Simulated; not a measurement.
# Pb4Dy4, a composed functional: a self-consistent calculation at fixed positions

Program: an electronic-structure code (development build), plane waves with its own PAW datasets. The cell is a known structure type with other elements put in, then strained and with its atoms displaced. It was generated, and needn't be a real material.

## Input

Lengths are in Å, energies in eV and positions fractional. Keys for the starting density, mixing and convergence are left out.

```yaml
crystal:
  lattice:
    - [6.178229, 0.006353, -0.116137]
    - [0.006353, 5.785932, -0.089976]
    - [-0.116137, -0.089976, 5.984373]
  atoms:
    - { symbol: Pb, position: [0.801897, 0.877679, 0.925443] }
    - { symbol: Pb, position: [0.685836, 0.149604, 0.423752] }
    - { symbol: Pb, position: [0.324535, 0.658035, 0.096214] }
    - { symbol: Pb, position: [0.198317, 0.32803, 0.671593] }
    - { symbol: Dy, position: [0.13578, 0.164465, 0.177217] }
    - { symbol: Dy, position: [0.317566, 0.806906, 0.644781] }
    - { symbol: Dy, position: [0.663248, 0.365203, 0.846968] }
    - { symbol: Dy, position: [0.865591, 0.638924, 0.364237] }
kpoints:
  mp_grid: { grid: [3, 3, 3], shift: [0.0, 0.0, 0.0] }
magnetization:
  spin_polarized: false
scf:
  occupations: { method: gaussian, width: 0.1062 }
  lower_state_search: "off"
hamiltonian:
  pseudopotentials: { kind: paw }
  xc: { exchange: { b88: 0.34, rpbe: 0.66 }, correlation: lyp }
basis:
  ecutwfc: 420
```

## Result

- Free energy: -90106.4674 eV per cell, -11263.3084 eV per atom (its zero depends on the PAW datasets)
- Energy extrapolated to zero smearing: -90106.2499 eV per cell
- Valence electrons: 136
- k-points at the start of the run: 14
- Spin: not polarised

Electrons near each atom are the smooth valence density's integral over a sphere (radii in Å: Pb 1.40, Dy 1.40). The spheres may overlap, only waves up to 11 Å⁻¹ are summed, and the values aren't ionic charges.

| Atom | Electrons |
|---|---|
| Pb 1 | 12.27 |
| Pb 2 | 12.26 |
| Pb 3 | 12.28 |
| Pb 4 | 12.33 |
| Dy 5 | 18.01 |
| Dy 6 | 18.05 |
| Dy 7 | 18.08 |
| Dy 8 | 18.01 |

Long-wave Fourier components of the smooth valence density, as its integral over the cell times exp(-iG·r), in electrons:

| h k l | d, Å | Re | Im |
|---|---|---|---|
| 1 0 0 | 6.175 | 4.43 | -0.78 |
| 0 0 1 | 5.979 | -0.30 | 2.87 |
| 0 1 0 | 5.784 | -4.27 | -0.21 |
| 1 0 -1 | 4.380 | -3.68 | 20.9 |
| 1 1 0 | 4.224 | 6.89 | -7.47 |
| 0 1 -1 | 4.222 | -0.98 | -0.34 |
| 1 -1 0 | 4.219 | -1.56 | -3.37 |
| 1 0 1 | 4.216 | -0.01 | -18.8 |
| 0 1 1 | 4.095 | 0.58 | -8.84 |
| 1 1 -1 | 3.531 | 15.8 | -18.5 |
| 1 -1 -1 | 3.453 | 19.1 | 20.1 |
| 1 -1 1 | 3.441 | 18.7 | -6.25 |
| 1 1 1 | 3.374 | 10.2 | 16.0 |
| 2 0 0 | 3.087 | -40.2 | -1.02 |

This state isn't known to be the ground state.
